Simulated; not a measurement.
# V2As2, PBE +U: a self-consistent calculation at fixed positions

Program: an electronic-structure code (development build), plane waves with its own PAW datasets. The cell is a known structure type with other elements put in, at an estimated volume. It was generated, and needn't be a real material.

## Input

Lengths are in Å, energies in eV and positions fractional. Keys for the starting density, mixing and convergence are left out.

```yaml
crystal:
  lattice:
    - [5.21752341, 2.60876171, 2.60876171]
    - [2.60876171, 5.21752341, 2.60876171]
    - [2.60876171, 2.60876171, 5.21752341]
  atoms:
    - { symbol: V, position: [0.0, 0.0, 0.0], spin: 2.0 }
    - { symbol: V, position: [0.5, 0.5, 0.5], spin: -2.0 }
    - { symbol: As, position: [0.25, 0.25, 0.25] }
    - { symbol: As, position: [0.75, 0.75, 0.75] }
kpoints:
  mp_grid: { grid: [6, 6, 6], shift: [0.0, 0.0, 0.0] }
magnetization:
  spin_polarized: true
scf:
  occupations: { method: gaussian, width: 0.028 }
hamiltonian:
  pseudopotentials: { kind: paw }
  xc: pbe
  hubbard:
    projectors: all-electron-ortho-atomic
    sites: [{ species: V, l: d, u_eff: 4.83 }]
basis:
  ecutwfc: 420
```

## Result

- Free energy: -15531.1995 eV per cell, -3882.7999 eV per atom (its zero depends on the PAW datasets)
- Energy extrapolated to zero smearing: -15531.1991 eV per cell
- Valence electrons: 56
- k-points at the start of the run: 112 (the crystal's symmetry wasn't imposed)
- Spin: collinear
- Total spin moment of the cell: about 0.8 μB

Electrons near each atom are the smooth valence density's integral over a sphere (radii in Å: V 1.40, As 1.40). The spheres may overlap, only waves up to 11 Å⁻¹ are summed, and the values aren't ionic charges. The spin moments are the program's own, from other spheres that don't overlap.

| Atom | Electrons | Spin moment, μB |
|---|---|---|
| V 1 | 12.04 | 2.64 |
| V 2 | 11.97 | -2.25 |
| As 3 | 14.33 | 0.08 |
| As 4 | 14.33 | 0.08 |

Long-wave Fourier components of the smooth valence density, as the integral over the cell of the density times exp(-iG·r), in electrons:

| h k l | d, Å | Re | Im |
|---|---|---|---|
| 1 1 1 | 6.025 | 0.04 | 0.00 |
| 0 1 0 | 3.146 | 0.06 | 0.00 |
| 0 0 1 | 3.146 | 0.04 | 0.00 |
| 1 0 0 | 3.146 | 0.04 | 0.00 |
| 2 2 2 | 3.012 | -3.53 | 0.00 |
| 0 1 1 | 3.012 | -3.55 | 0.00 |
| 1 0 1 | 3.012 | -3.52 | 0.00 |
| 1 1 0 | 3.012 | -3.55 | 0.00 |
| 1 2 1 | 2.609 | 33.0 | 0.00 |
| 1 1 2 | 2.609 | 33.2 | 0.00 |
| 2 1 1 | 2.609 | 33.2 | 0.00 |
| 1 2 2 | 2.394 | 0.13 | 0.00 |
| 2 2 1 | 2.394 | 0.13 | 0.00 |
| 2 1 2 | 2.394 | 0.03 | 0.00 |

This state isn't known to be the ground state.
